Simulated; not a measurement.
# Bi2O4BrGd, r2SCAN +U: a self-consistent calculation at fixed positions

Program: an electronic-structure code (development build), plane waves with its own PAW datasets. The cell is a known structure type with other elements put in, then strained and with its atoms displaced. It was generated, and needn't be a real material.

## Input

Lengths are in Å, energies in eV and positions fractional. Keys for the starting density, mixing and convergence are left out.

```yaml
crystal:
  lattice:
    - [4.05573, 0.039726, 0.010396]
    - [0.039726, 4.067662, -0.000703]
    - [0.023931, -0.001619, 9.292633]
  atoms:
    - { symbol: Bi, position: [0.50403, 0.506764, 0.72536], spin: 0.0 }
    - { symbol: Bi, position: [0.51799, 0.495801, 0.317235], spin: 0.0 }
    - { symbol: O, position: [0.530422, 0.02885, 0.847153], spin: 0.0 }
    - { symbol: O, position: [0.00742, 0.457765, 0.816647], spin: 0.0 }
    - { symbol: O, position: [0.521993, 0.037936, 0.154948], spin: 0.0 }
    - { symbol: O, position: [0.998689, 0.52164, 0.136874], spin: 0.0 }
    - { symbol: Br, position: [6.4e-05, 0.045424, 0.499093], spin: 0.0 }
    - { symbol: Gd, position: [0.967326, 0.004884, 0.985883], spin: 7.0 }
kpoints:
  mp_grid: { grid: [5, 5, 2], shift: [0.5, 0.5, 0.5] }
magnetization:
  spin_polarized: true
scf:
  occupations: { method: fermi_dirac }
hamiltonian:
  pseudopotentials: { kind: paw }
  xc: r2scan
  hubbard:
    projectors: all-electron-ortho-atomic
    sites: [{ species: Gd, l: f, u_eff: 4.71 }]
    double_counting: amf
basis:
  ecutwfc: 500
```

## Result

- Free energy: -39242.6743 eV per cell, -4905.3343 eV per atom (its zero depends on the PAW datasets)
- Energy extrapolated to zero smearing: -39242.6726 eV per cell
- Valence electrons: 79
- k-points at the start of the run: 25
- Spin: collinear
- Total spin moment of the cell: about 1.0 μB

Electrons near each atom are the smooth valence density's integral over a sphere (radii in Å: Bi 1.40, O 0.95, Br 1.40, Gd 1.40). The spheres may overlap, only waves up to 11 Å⁻¹ are summed, and the values aren't ionic charges. The spin moments are the program's own, from other spheres that don't overlap.

| Atom | Electrons | Spin moment, μB |
|---|---|---|
| Bi 1 | 12.66 | 0.00 |
| Bi 2 | 12.42 | 0.00 |
| O 3 | 5.69 | 0.00 |
| O 4 | 5.70 | 0.00 |
| O 5 | 5.54 | 0.00 |
| O 6 | 5.54 | 0.00 |
| Br 7 | 6.09 | 0.00 |
| Gd 8 | 15.61 | 0.97 |

Eigenvalues of the Hubbard occupation matrices (spin up; spin down):

- Gd 8 4f: 0.00 0.01 0.01 1.00 1.00 1.00 1.00; 0.01 0.01 0.01 0.02 1.00 1.00 1.00

Long-wave Fourier components of the smooth valence density, as its integral over the cell times exp(-iG·r), in electrons:

| h k l | d, Å | Re | Im |
|---|---|---|---|
| 0 0 1 | 9.293 | 15.4 | 3.26 |
| 0 0 2 | 4.646 | -7.65 | 5.80 |
| 0 1 0 | 4.067 | -3.03 | -4.31 |
| 1 0 0 | 4.055 | -2.87 | 5.50 |
| 0 1 -1 | 3.726 | 13.2 | -0.21 |
| 0 1 1 | 3.725 | 15.0 | -0.87 |
| 1 0 1 | 3.724 | 13.5 | 4.00 |
| 1 0 -1 | 3.710 | 12.4 | 1.71 |
| 0 0 3 | 3.098 | 1.21 | -5.82 |
| 1 0 2 | 3.063 | 24.4 | -1.79 |
| 0 1 -2 | 3.061 | 24.9 | 0.23 |
| 0 1 2 | 3.060 | 28.1 | -0.20 |
| 1 0 -2 | 3.047 | 26.3 | 3.62 |
| 1 1 0 | 2.900 | 10.6 | 2.66 |

This state isn't known to be the ground state.
